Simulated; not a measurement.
# Pb2Au4, a composed functional: a self-consistent calculation at fixed positions

Program: an electronic-structure code (development build), plane waves with its own PAW datasets. The cell matches entry 1510457 of the Crystallography Open Database, at 1.031 times its volume per atom.

## Input

Lengths are in Å, energies in eV and positions fractional. Keys for the starting density, mixing and convergence are left out.

```yaml
crystal:
  lattice:
    - [0.0, 4.003817, 4.003817]
    - [4.003817, 0.0, 4.003817]
    - [4.003817, 4.003817, 0.0]
  atoms:
    - { symbol: Pb, position: [0.0, 0.0, 0.0] }
    - { symbol: Pb, position: [0.25, 0.25, 0.25] }
    - { symbol: Au, position: [0.625, 0.625, 0.625] }
    - { symbol: Au, position: [0.125, 0.625, 0.625] }
    - { symbol: Au, position: [0.625, 0.625, 0.125] }
    - { symbol: Au, position: [0.625, 0.125, 0.625] }
kpoints:
  mp_grid: { grid: [4, 4, 4], shift: [0.0, 0.0, 0.0] }
magnetization:
  spin_polarized: false
scf:
  occupations: { method: fermi_dirac }
  lower_state_search: "off"
hamiltonian:
  pseudopotentials: { kind: paw }
  xc: { exchange: r2scan, correlation: pbe }
basis:
  ecutwfc: 500
```

## Result

- Free energy: -76485.3951 eV per cell, -12747.5659 eV per atom (its zero depends on the PAW datasets)
- Energy extrapolated to zero smearing: -76485.3658 eV per cell
- Valence electrons: 104
- k-points at the start of the run: 8
- Spin: not polarised

Electrons near each atom are the smooth valence density's integral over a sphere (radii in Å: Pb 1.40, Au 1.40). The spheres may overlap, only waves up to 11 Å⁻¹ are summed, and the values aren't ionic charges.

| Atom | Electrons |
|---|---|
| Pb 1 | 11.91 |
| Pb 2 | 11.91 |
| Au 3 | 17.86 |
| Au 4 | 17.86 |
| Au 5 | 17.86 |
| Au 6 | 17.86 |

Long-wave Fourier components of the smooth valence density, as its integral over the cell times exp(-iG·r), in electrons:

| h k l | d, Å | Re | Im |
|---|---|---|---|
| 0 0 1 | 4.623 | -11.3 | 11.3 |
| 0 1 0 | 4.623 | -11.3 | 11.3 |
| 1 0 0 | 4.623 | -11.3 | 11.3 |
| 1 1 1 | 4.623 | -11.3 | -11.3 |
| 0 1 -1 | 2.831 | 14.0 | 0.00 |
| 1 0 -1 | 2.831 | 14.0 | 0.00 |
| 1 1 2 | 2.831 | 14.0 | 0.00 |
| 1 -1 0 | 2.831 | 14.0 | 0.00 |
| 1 2 1 | 2.831 | 14.0 | 0.00 |
| 2 1 1 | 2.831 | 14.0 | 0.00 |
| 0 1 2 | 2.414 | 19.0 | 19.0 |
| 0 2 1 | 2.414 | 19.0 | 19.0 |
| 1 0 2 | 2.414 | 19.0 | 19.0 |
| 1 1 -1 | 2.414 | 19.0 | -19.0 |

This state isn't known to be the ground state.
